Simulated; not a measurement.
# HDy, r2SCAN +U: a self-consistent calculation at fixed positions

Program: an electronic-structure code (development build), plane waves with its own PAW datasets. The cell is a known structure type with other elements put in, then strained and with its atoms displaced. It was generated, and needn't be a real material.

## Input

Lengths are in Å, energies in eV and positions fractional. Keys for the starting density, mixing and convergence are left out.

```yaml
crystal:
  lattice:
    - [-0.042791, 2.691481, 2.69789]
    - [2.714079, -0.006261, 2.661359]
    - [2.755575, 2.696447, -0.047757]
  atoms:
    - { symbol: H, position: [0.010165, 0.997627, 0.981025] }
    - { symbol: Dy, position: [0.482314, 0.495917, 0.519341] }
kpoints:
  mp_grid: { grid: [6, 6, 6], shift: [0.5, 0.0, 0.5] }
magnetization:
  spin_polarized: false
scf:
  occupations: { method: gaussian, width: 0.1938 }
hamiltonian:
  pseudopotentials: { kind: paw }
  xc: r2scan
  hubbard:
    projectors: all-electron-ortho-atomic
    sites: [{ species: Dy, l: f, u_eff: 6.71 }]
basis:
  ecutwfc: 500
```

## Result

- Free energy: -10628.6726 eV per cell, -5314.3363 eV per atom (its zero depends on the PAW datasets)
- Energy extrapolated to zero smearing: -10628.6612 eV per cell
- Valence electrons: 21
- k-points at the start of the run: 108
- Spin: not polarised

Electrons near each atom are the smooth valence density's integral over a sphere (radii in Å: H 0.66, Dy 1.40). The spheres may overlap, only waves up to 11 Å⁻¹ are summed, and the values aren't ionic charges.

| Atom | Electrons |
|---|---|
| H 1 | 0.59 |
| Dy 2 | 17.92 |

Eigenvalues of the Hubbard occupation matrices (for one spin):

- Dy 2 4f: 0.00 0.00 0.99 0.99 0.99 0.99 1.00

Long-wave Fourier components of the smooth valence density, as its integral over the cell times exp(-iG·r), in electrons:

| h k l | d, Å | Re | Im |
|---|---|---|---|
| 0 0 1 | 3.175 | -12.4 | 1.71 |
| 1 0 0 | 3.167 | -12.4 | -1.53 |
| 0 1 0 | 3.112 | -12.3 | -0.33 |
| 1 1 1 | 3.102 | -12.3 | -0.14 |
| 0 1 1 | 2.755 | 12.7 | -1.05 |
| 1 1 0 | 2.703 | 12.4 | 1.57 |
| 1 0 1 | 2.697 | 12.6 | -0.08 |
| 1 0 -1 | 1.960 | 8.82 | 1.92 |
| 1 -1 0 | 1.928 | 8.82 | 0.69 |
| 1 1 2 | 1.927 | 8.78 | -0.82 |
| 0 1 -1 | 1.913 | 8.66 | 1.18 |
| 2 1 1 | 1.905 | 8.65 | 1.05 |
| 1 2 1 | 1.900 | 8.67 | 0.37 |
| 0 1 2 | 1.670 | -6.39 | 1.54 |

This state isn't known to be the ground state.
